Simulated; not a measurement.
# Ni3Sn, r2SCAN: a self-consistent calculation at fixed positions

Program: an electronic-structure code (development build), plane waves with its own PAW datasets. The cell matches entry 9014006 of the Crystallography Open Database, at 1.037 times its volume per atom.

## Input

Lengths are in Å, energies in eV and positions fractional. Keys for the starting density, mixing and convergence are left out.

```yaml
crystal:
  lattice:
    - [3.783816, 0.0, 0.0]
    - [0.0, 3.783816, 0.0]
    - [0.0, 0.0, 3.783816]
  atoms:
    - { symbol: Ni, position: [0.0, 0.5, 0.5] }
    - { symbol: Ni, position: [0.5, 0.0, 0.5] }
    - { symbol: Ni, position: [0.5, 0.5, 0.0] }
    - { symbol: Sn, position: [0.0, 0.0, 0.0] }
kpoints:
  mp_grid: { grid: [5, 5, 5], shift: [0.0, 0.0, 0.0] }
magnetization:
  spin_polarized: false
scf:
  occupations: { method: fermi_dirac }
  lower_state_search: "off"
hamiltonian:
  pseudopotentials: { kind: paw }
  xc: r2scan
basis:
  ecutwfc: 500
```

## Result

- Free energy: -23574.9081 eV per cell, -5893.7270 eV per atom (its zero depends on the PAW datasets)
- Energy extrapolated to zero smearing: -23574.8621 eV per cell
- Valence electrons: 68
- k-points at the start of the run: 10
- Spin: not polarised

Electrons near each atom are the smooth valence density's integral over a sphere (radii in Å: Ni 1.38, Sn 1.40). The spheres may overlap, only waves up to 11 Å⁻¹ are summed, and the values aren't ionic charges.

| Atom | Electrons |
|---|---|
| Ni 1 | 17.70 |
| Ni 2 | 17.70 |
| Ni 3 | 17.70 |
| Sn 4 | 12.51 |

Long-wave Fourier components of the smooth valence density, as the integral over the cell of the density times exp(-iG·r), in electrons:

| h k l | d, Å | Re | Im |
|---|---|---|---|
| 0 0 1 | 3.784 | -5.35 | 0.00 |
| 0 1 0 | 3.784 | -5.35 | 0.00 |
| 1 0 0 | 3.784 | -5.35 | 0.00 |
| 0 1 1 | 2.676 | -5.50 | 0.00 |
| 0 1 -1 | 2.676 | -5.50 | 0.00 |
| 1 0 1 | 2.676 | -5.50 | 0.00 |
| 1 0 -1 | 2.676 | -5.50 | 0.00 |
| 1 1 0 | 2.676 | -5.50 | 0.00 |
| 1 -1 0 | 2.676 | -5.50 | 0.00 |
| 1 1 1 | 2.185 | 39.5 | 0.00 |
| 1 1 -1 | 2.185 | 39.5 | 0.00 |
| 1 -1 1 | 2.185 | 39.5 | 0.00 |
| 1 -1 -1 | 2.185 | 39.5 | 0.00 |
| 0 0 2 | 1.892 | 34.8 | 0.00 |

This state isn't known to be the ground state. Spin polarisation was switched off, and a magnetic state may lie much lower.
